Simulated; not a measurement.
# BrBi2O4Yb, PBE: a self-consistent calculation at fixed positions

Program: an electronic-structure code (development build), plane waves with its own PAW datasets. The cell is strained, with displaced atoms. It was generated, and needn't be a real material.

## Input

Lengths are in Å, energies in eV and positions fractional. Keys for the starting density, mixing and convergence are left out.

```yaml
crystal:
  lattice:
    - [3.849653, 0.004881, 0.032442]
    - [0.004881, 3.775663, -0.008331]
    - [0.076957, -0.019762, 9.056422]
  atoms:
    - { symbol: Br, position: [0.000665, 0.019447, 0.494749] }
    - { symbol: Bi, position: [0.517675, 0.52755, 0.739843] }
    - { symbol: Bi, position: [0.481531, 0.480459, 0.265008] }
    - { symbol: O, position: [0.483182, 0.988207, 0.862789] }
    - { symbol: O, position: [0.997663, 0.516354, 0.845158] }
    - { symbol: O, position: [0.511752, 0.989466, 0.159992] }
    - { symbol: O, position: [0.988555, 0.514484, 0.146277] }
    - { symbol: Yb, position: [0.00813, 0.006235, 0.99376] }
kpoints:
  mp_grid: { grid: [5, 5, 2], shift: [0.0, 0.5, 0.5] }
magnetization:
  spin_polarized: false
scf:
  occupations: { method: fermi_dirac }
  lower_state_search: "off"
hamiltonian:
  pseudopotentials: { kind: paw }
  xc: pbe
basis:
  ecutwfc: 420
```

## Result

- Free energy: -43644.4482 eV per cell, -5455.5560 eV per atom (its zero depends on the PAW datasets)
- Energy extrapolated to zero smearing: -43644.3123 eV per cell
- Valence electrons: 85
- k-points at the start of the run: 25
- Spin: not polarised

Electrons near each atom are the smooth valence density's integral over a sphere (radii in Å: Br 1.40, Bi 1.40, O 0.95, Yb 1.40). The spheres may overlap, only waves up to 11 Å⁻¹ are summed, and the values aren't ionic charges.

| Atom | Electrons |
|---|---|
| Br 1 | 6.08 |
| Bi 2 | 12.91 |
| Bi 3 | 12.90 |
| O 4 | 5.78 |
| O 5 | 5.77 |
| O 6 | 5.75 |
| O 7 | 5.71 |
| Yb 8 | 22.17 |

Long-wave Fourier components of the smooth valence density, as its integral over the cell times exp(-iG·r), in electrons:

| h k l | d, Å | Re | Im |
|---|---|---|---|
| 0 0 1 | 9.055 | 27.9 | 0.36 |
| 0 0 2 | 4.528 | -3.34 | 2.76 |
| 1 0 0 | 3.849 | 3.45 | -0.74 |
| 0 1 0 | 3.776 | 3.52 | 0.95 |
| 1 0 1 | 3.564 | 14.6 | 0.42 |
| 1 0 -1 | 3.521 | 16.7 | -1.89 |
| 0 1 -1 | 3.490 | 18.4 | 0.70 |
| 0 1 1 | 3.479 | 13.1 | 0.77 |
| 0 0 3 | 3.018 | 0.21 | 2.60 |
| 1 0 2 | 2.958 | 35.3 | -0.49 |
| 1 0 -2 | 2.909 | 32.0 | -1.43 |
| 0 1 -2 | 2.906 | 33.4 | -3.26 |
| 0 1 2 | 2.893 | 33.9 | -0.28 |
| 1 1 0 | 2.699 | 14.2 | -2.23 |

This state isn't known to be the ground state.
